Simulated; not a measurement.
# Al3Ga3Sm3, r2SCAN: a self-consistent calculation at fixed positions

Program: an electronic-structure code (development build), plane waves with its own PAW datasets. The cell is a known structure type with other elements put in, then strained and with its atoms displaced. It was generated, and needn't be a real material.

## Input

Lengths are in Å, energies in eV and positions fractional. Keys for the starting density, mixing and convergence are left out.

```yaml
crystal:
  lattice:
    - [3.747631, 6.479301, 0.172869]
    - [-3.738405, 6.473975, 0.155513]
    - [0.01053, 0.115025, 4.558317]
  atoms:
    - { symbol: Al, position: [0.246049, 0.741227, 0.470373] }
    - { symbol: Al, position: [0.745367, 0.007998, 0.490759] }
    - { symbol: Al, position: [0.020651, 0.246115, 0.504198] }
    - { symbol: Ga, position: [0.987516, 0.045279, 0.95145] }
    - { symbol: Ga, position: [0.317245, 0.328074, 0.45364] }
    - { symbol: Ga, position: [0.709662, 0.642758, 0.492004] }
    - { symbol: Sm, position: [0.576036, 0.458834, 0.034687] }
    - { symbol: Sm, position: [0.440635, 0.975609, 0.036312] }
    - { symbol: Sm, position: [0.97863, 0.616865, 0.003223] }
kpoints:
  mp_grid: { grid: [3, 3, 4], shift: [0.0, 0.5, 0.0] }
magnetization:
  spin_polarized: false
scf:
  occupations: { method: fermi_dirac, width: 0.0451 }
  lower_state_search: standard
hamiltonian:
  pseudopotentials: { kind: paw }
  xc: r2scan
basis:
  ecutwfc: 500
```

## Result

- Free energy: -37754.8067 eV per cell, -4194.9785 eV per atom (its zero depends on the PAW datasets)
- Energy extrapolated to zero smearing: -37754.7563 eV per cell
- Valence electrons: 96
- k-points at the start of the run: 19
- Spin: not polarised

Electrons near each atom are the smooth valence density's integral over a sphere (radii in Å: Al 1.40, Ga 1.40, Sm 1.40). The spheres may overlap, only waves up to 11 Å⁻¹ are summed, and the values aren't ionic charges.

| Atom | Electrons |
|---|---|
| Al 1 | 1.82 |
| Al 2 | 1.80 |
| Al 3 | 1.98 |
| Ga 4 | 11.94 |
| Ga 5 | 12.03 |
| Ga 6 | 12.14 |
| Sm 7 | 13.71 |
| Sm 8 | 13.69 |
| Sm 9 | 13.69 |

Long-wave Fourier components of the smooth valence density, as its integral over the cell times exp(-iG·r), in electrons:

| h k l | d, Å | Re | Im |
|---|---|---|---|
| 1 0 0 | 6.483 | -5.22 | 4.46 |
| 0 1 0 | 6.476 | -9.43 | 3.14 |
| 1 1 0 | 6.470 | -10.6 | -4.47 |
| 0 0 1 | 4.554 | 19.4 | -6.30 |
| 1 1 1 | 3.816 | 14.3 | 1.84 |
| 1 0 1 | 3.779 | 4.66 | 10.8 |
| 0 1 1 | 3.763 | 10.6 | 8.58 |
| 1 -1 0 | 3.743 | 19.0 | -15.0 |
| 2 1 0 | 3.740 | 17.5 | 14.7 |
| 1 2 0 | 3.736 | 12.1 | -17.7 |
| 0 1 -1 | 3.688 | 12.8 | -0.70 |
| 1 0 -1 | 3.676 | 9.40 | -6.11 |
| 1 1 -1 | 3.639 | 12.1 | -7.86 |
| 2 0 0 | 3.242 | 15.1 | 4.92 |

This state isn't known to be the ground state.
